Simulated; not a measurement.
# Cl6Dy2, r2SCAN: a self-consistent calculation at fixed positions

Program: an electronic-structure code (development build), plane waves with its own PAW datasets. The cell is strained, with displaced atoms. It was generated, and needn't be a real material.

## Input

Lengths are in Å, energies in eV and positions fractional. Keys for the starting density, mixing and convergence are left out.

```yaml
crystal:
  lattice:
    - [3.798489, 0.017965, -0.003809]
    - [1.871433, -5.857429, -0.049685]
    - [0.008492, -0.068805, -8.542052]
  atoms:
    - { symbol: Cl, position: [0.588972, 0.826293, 0.74879] }
    - { symbol: Cl, position: [0.421927, 0.17105, 0.250015] }
    - { symbol: Cl, position: [0.158515, 0.704008, 0.429675] }
    - { symbol: Cl, position: [0.850239, 0.292555, 0.934112] }
    - { symbol: Cl, position: [0.852568, 0.296225, 0.55801] }
    - { symbol: Cl, position: [0.155644, 0.703696, 0.066742] }
    - { symbol: Dy, position: [0.239003, 0.523052, 0.749527] }
    - { symbol: Dy, position: [0.769116, 0.484145, 0.254669] }
kpoints:
  mp_grid: { grid: [5, 3, 2], shift: [0.0, 0.0, 0.0] }
magnetization:
  spin_polarized: false
scf:
  occupations: { method: fermi_dirac }
  lower_state_search: standard
hamiltonian:
  pseudopotentials: { kind: paw }
  xc: r2scan
basis:
  ecutwfc: 500
```

## Result

- Free energy: -27747.6130 eV per cell, -3468.4516 eV per atom (its zero depends on the PAW datasets)
- Energy extrapolated to zero smearing: -27747.3489 eV per cell
- Valence electrons: 82
- k-points at the start of the run: 16
- Spin: not polarised

Electrons near each atom are the smooth valence density's integral over a sphere (radii in Å: Cl 1.28, Dy 1.40). The spheres may overlap, only waves up to 11 Å⁻¹ are summed, and the values aren't ionic charges.

| Atom | Electrons |
|---|---|
| Cl 1 | 6.29 |
| Cl 2 | 6.27 |
| Cl 3 | 6.27 |
| Cl 4 | 6.25 |
| Cl 5 | 6.25 |
| Cl 6 | 6.26 |
| Dy 7 | 17.67 |
| Dy 8 | 17.68 |

Long-wave Fourier components of the smooth valence density, as the integral over the cell of the density times exp(-iG·r), in electrons:

| h k l | d, Å | Re | Im |
|---|---|---|---|
| 0 0 1 | 8.541 | -0.70 | -0.49 |
| 0 1 0 | 5.866 | -34.9 | 0.76 |
| 0 1 1 | 4.872 | -4.64 | 0.28 |
| 0 1 -1 | 4.799 | 5.84 | -0.04 |
| 0 0 2 | 4.271 | -26.7 | 1.24 |
| 1 0 0 | 3.624 | 5.11 | -0.07 |
| 1 1 0 | 3.604 | 4.28 | -0.08 |
| 0 1 2 | 3.479 | 20.5 | -1.97 |
| 0 1 -2 | 3.426 | 19.7 | -0.34 |
| 1 0 -1 | 3.340 | -17.2 | 0.18 |
| 1 0 1 | 3.332 | 17.2 | -0.97 |
| 1 1 1 | 3.329 | -17.2 | 1.48 |
| 1 1 -1 | 3.312 | 17.3 | -0.29 |
| 0 2 0 | 2.933 | 8.80 | -1.29 |

This state isn't known to be the ground state. Spin polarisation was switched off, and a magnetic state may lie much lower.
